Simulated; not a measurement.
# Eu3N4Cl4C2, PBE: a self-consistent calculation at fixed positions

Program: an electronic-structure code (development build), plane waves with its own PAW datasets. The cell is a crystal's, with a point defect. It was generated, and needn't be a real material.

## Input

Lengths are in Å, energies in eV and positions fractional. Keys for the starting density, mixing and convergence are left out.

```yaml
crystal:
  lattice:
    - [4.897922, 6.336776, 0.209476]
    - [4.850075, -2.075986, 0.145707]
    - [0.799851, 4.158156, -7.072259]
  atoms:
    - { symbol: Eu, position: [0.026496, 0.609916, 0.271218] }
    - { symbol: Eu, position: [0.522877, 0.118119, 0.272834] }
    - { symbol: Eu, position: [0.972873, 0.388934, 0.728312] }
    - { symbol: "N", position: [0.278669, 0.948738, 0.550388] }
    - { symbol: "N", position: [0.783167, 0.448548, 0.552603] }
    - { symbol: "N", position: [0.215071, 0.547285, 0.451502] }
    - { symbol: "N", position: [0.720339, 0.045191, 0.445235] }
    - { symbol: Cl, position: [0.261737, 0.482205, 0.849497] }
    - { symbol: Cl, position: [0.759209, 0.978865, 0.850583] }
    - { symbol: Cl, position: [0.239987, 0.019903, 0.146111] }
    - { symbol: Cl, position: [0.741886, 0.523264, 0.148467] }
    - { symbol: C, position: [0.249217, 0.750474, 0.502331] }
    - { symbol: C, position: [0.750621, 0.248223, 0.497834] }
kpoints:
  mp_grid: { grid: [3, 4, 3], shift: [0.0, 0.0, 0.0] }
magnetization:
  spin_polarized: false
scf:
  occupations: { method: fermi_dirac }
  lower_state_search: "off"
hamiltonian:
  pseudopotentials: { kind: paw }
  xc: pbe
basis:
  ecutwfc: 420
```

## Result

- Free energy: -32651.7976 eV per cell, -2511.6767 eV per atom (its zero depends on the PAW datasets)
- Energy extrapolated to zero smearing: -32650.4625 eV per cell
- Valence electrons: 107
- k-points at the start of the run: 19
- Spin: not polarised

Electrons near each atom are the smooth valence density's integral over a sphere (radii in Å: Eu 1.40, N 1.02, Cl 1.28, C 1.06). The spheres may overlap, only waves up to 11 Å⁻¹ are summed, and the values aren't ionic charges.

| Atom | Electrons |
|---|---|
| Eu 1 | 14.56 |
| Eu 2 | 14.57 |
| Eu 3 | 14.56 |
| N 4 | 5.36 |
| N 5 | 5.27 |
| N 6 | 5.34 |
| N 7 | 5.30 |
| Cl 8 | 6.17 |
| Cl 9 | 6.20 |
| Cl 10 | 6.20 |
| Cl 11 | 6.24 |
| C 12 | 5.38 |
| C 13 | 5.27 |

Long-wave Fourier components of the smooth valence density, as its integral over the cell times exp(-iG·r), in electrons:

| h k l | d, Å | Re | Im |
|---|---|---|---|
| 0 0 1 | 7.125 | -16.3 | -14.3 |
| 1 0 1 | 6.859 | -4.55 | 13.7 |
| 1 0 0 | 6.763 | 14.5 | 2.02 |
| 0 1 0 | 4.906 | -10.3 | -8.56 |
| 1 1 0 | 4.851 | -18.8 | 10.0 |
| 0 1 -1 | 4.698 | -6.12 | 10.9 |
| 1 1 1 | 4.159 | 12.0 | 6.52 |
| 1 0 2 | 4.081 | -10.7 | -5.49 |
| 1 0 -1 | 4.021 | 0.26 | -11.7 |
| 2 0 1 | 3.877 | -10.7 | -10.4 |
| 1 1 -1 | 3.876 | -20.9 | -8.91 |
| 1 -1 1 | 3.841 | -9.12 | 9.98 |
| 0 1 1 | 3.600 | 7.64 | -7.07 |
| 0 0 2 | 3.563 | -19.4 | 3.21 |

This state isn't known to be the ground state.
